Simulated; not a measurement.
# Ni4Si2O8, PBE +U: a self-consistent calculation at fixed positions

Program: an electronic-structure code (development build), plane waves with its own PAW datasets. The cell matches entry 9005829 of the Crystallography Open Database, at 1.030 times its volume per atom.

## Input

Lengths are in Å, energies in eV and positions fractional. Keys for the starting density, mixing and convergence are left out.

```yaml
crystal:
  lattice:
    - [0.0, 4.08445013, 4.08445013]
    - [4.08445013, 0.0, 4.08445013]
    - [4.08445013, 4.08445013, 0.0]
  atoms:
    - { symbol: Ni, position: [0.625, 0.625, 0.625] }
    - { symbol: Ni, position: [0.125, 0.625, 0.625] }
    - { symbol: Ni, position: [0.625, 0.625, 0.125] }
    - { symbol: Ni, position: [0.625, 0.125, 0.625] }
    - { symbol: Si, position: [0.0, 0.0, 0.0] }
    - { symbol: Si, position: [0.25, 0.25, 0.25] }
    - { symbol: O, position: [0.368, 0.368, 0.368] }
    - { symbol: O, position: [0.354, 0.882, 0.882] }
    - { symbol: O, position: [0.368, 0.368, 0.896] }
    - { symbol: O, position: [0.882, 0.354, 0.882] }
    - { symbol: O, position: [0.896, 0.368, 0.368] }
    - { symbol: O, position: [0.882, 0.882, 0.882] }
    - { symbol: O, position: [0.368, 0.896, 0.368] }
    - { symbol: O, position: [0.882, 0.882, 0.354] }
kpoints:
  mp_grid: { grid: [4, 4, 4], shift: [0.0, 0.0, 0.0] }
magnetization:
  spin_polarized: true
scf:
  occupations: { method: fermi_dirac, width: 0.0172 }
hamiltonian:
  pseudopotentials: { kind: paw }
  xc: pbe
  hubbard:
    projectors: all-electron-ortho-atomic
    sites: [{ species: Ni, l: d, u_eff: 6.01 }]
basis:
  ecutwfc: 420
```

## Result

- Free energy: -29167.3210 eV per cell, -2083.3801 eV per atom (its zero depends on the PAW datasets)
- Energy extrapolated to zero smearing: -29167.3210 eV per cell
- Valence electrons: 128
- k-points at the start of the run: 36 (the crystal's symmetry wasn't imposed)
- Spin: collinear
- Total spin moment of the cell: about 8.0 μB

Electrons near each atom are the smooth valence density's integral over a sphere (radii in Å: Ni 1.38, Si 1.40, O 0.95). The spheres may overlap, only waves up to 11 Å⁻¹ are summed, and the values aren't ionic charges. The spin moments are the program's own, from other spheres that don't overlap.

| Atom | Electrons | Spin moment, μB |
|---|---|---|
| Ni 1 | 17.51 | 1.71 |
| Ni 2 | 17.51 | 1.71 |
| Ni 3 | 17.51 | 1.71 |
| Ni 4 | 17.51 | 1.71 |
| Si 5 | 6.54 | 0.01 |
| Si 6 | 6.54 | 0.01 |
| O 7 | 5.82 | 0.09 |
| O 8 | 5.82 | 0.09 |
| O 9 | 5.82 | 0.09 |
| O 10 | 5.82 | 0.09 |
| O 11 | 5.82 | 0.09 |
| O 12 | 5.82 | 0.09 |
| O 13 | 5.82 | 0.09 |
| O 14 | 5.82 | 0.09 |

Long-wave Fourier components of the smooth valence density, as its integral over the cell times exp(-iG·r), in electrons:

| h k l | d, Å | Re | Im |
|---|---|---|---|
| 0 0 1 | 4.716 | -18.0 | 18.0 |
| 0 1 0 | 4.716 | -18.0 | 18.0 |
| 1 0 0 | 4.716 | -18.0 | 18.0 |
| 1 1 1 | 4.716 | -18.0 | -18.0 |
| 0 1 -1 | 2.888 | 1.78 | 0.00 |
| 1 0 -1 | 2.888 | 1.78 | 0.00 |
| 1 1 2 | 2.888 | 1.78 | 0.00 |
| 1 2 1 | 2.888 | 1.78 | 0.00 |
| 1 -1 0 | 2.888 | 1.78 | 0.00 |
| 2 1 1 | 2.888 | 1.78 | 0.00 |
| 0 1 2 | 2.463 | 18.1 | 18.1 |
| 0 2 1 | 2.463 | 18.1 | 18.1 |
| 1 0 2 | 2.463 | 18.1 | 18.1 |
| 1 1 -1 | 2.463 | 18.1 | -18.1 |

This state isn't known to be the ground state.
